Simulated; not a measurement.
# Er2As4Cu2, PBE: a self-consistent calculation at fixed positions

Program: an electronic-structure code (development build), plane waves with its own PAW datasets. The cell matches entry 8100827 of the Crystallography Open Database, at 0.986 times its volume per atom.

## Input

Lengths are in Å, energies in eV and positions fractional. Keys for the starting density, mixing and convergence are left out.

```yaml
crystal:
  lattice:
    - [3.846183, 0.0, 0.0]
    - [0.0, 3.846183, 0.0]
    - [0.0, 0.0, 9.754278]
  atoms:
    - { symbol: Er, position: [0.25, 0.25, 0.23673] }
    - { symbol: Er, position: [0.75, 0.75, 0.76327] }
    - { symbol: As, position: [0.75, 0.25, 0.0] }
    - { symbol: As, position: [0.25, 0.75, 0.0] }
    - { symbol: As, position: [0.75, 0.75, 0.33681] }
    - { symbol: As, position: [0.25, 0.25, 0.66319] }
    - { symbol: Cu, position: [0.75, 0.25, 0.5] }
    - { symbol: Cu, position: [0.25, 0.75, 0.5] }
kpoints:
  mp_grid: { grid: [5, 5, 2], shift: [0.5, 0.5, 0.0] }
magnetization:
  spin_polarized: false
scf:
  occupations: { method: fermi_dirac }
  lower_state_search: "off"
hamiltonian:
  pseudopotentials: { kind: paw }
  xc: pbe
basis:
  ecutwfc: 420
```

## Result

- Free energy: -56852.8128 eV per cell, -7106.6016 eV per atom (its zero depends on the PAW datasets)
- Energy extrapolated to zero smearing: -56852.2942 eV per cell
- Valence electrons: 142
- k-points at the start of the run: 12
- Spin: not polarised

Electrons near each atom are the smooth valence density's integral over a sphere (radii in Å: Er 1.40, As 1.40, Cu 1.40). The spheres may overlap, only waves up to 11 Å⁻¹ are summed, and the values aren't ionic charges.

| Atom | Electrons |
|---|---|
| Er 1 | 20.10 |
| Er 2 | 20.10 |
| As 3 | 14.07 |
| As 4 | 14.07 |
| As 5 | 14.32 |
| As 6 | 14.32 |
| Cu 7 | 18.75 |
| Cu 8 | 18.75 |

Long-wave Fourier components of the smooth valence density, as its integral over the cell times exp(-iG·r), in electrons:

| h k l | d, Å | Re | Im |
|---|---|---|---|
| 0 0 1 | 9.754 | -19.6 | 0.00 |
| 0 0 2 | 4.877 | 11.4 | 0.00 |
| 0 1 1 | 3.578 | -13.0 | 0.00 |
| 0 1 -1 | 3.578 | 13.0 | 0.00 |
| 1 0 1 | 3.578 | -13.0 | 0.00 |
| 1 0 -1 | 3.578 | 13.0 | 0.00 |
| 0 0 3 | 3.251 | 4.43 | 0.00 |
| 0 1 2 | 3.020 | -22.8 | 0.00 |
| 0 1 -2 | 3.020 | 22.8 | 0.00 |
| 1 0 2 | 3.020 | -22.8 | 0.00 |
| 1 0 -2 | 3.020 | 22.8 | 0.00 |
| 1 1 0 | 2.720 | 0.67 | 0.00 |
| 1 -1 0 | 2.720 | -0.67 | 0.00 |
| 1 1 1 | 2.620 | -1.67 | 0.00 |

This state isn't known to be the ground state.
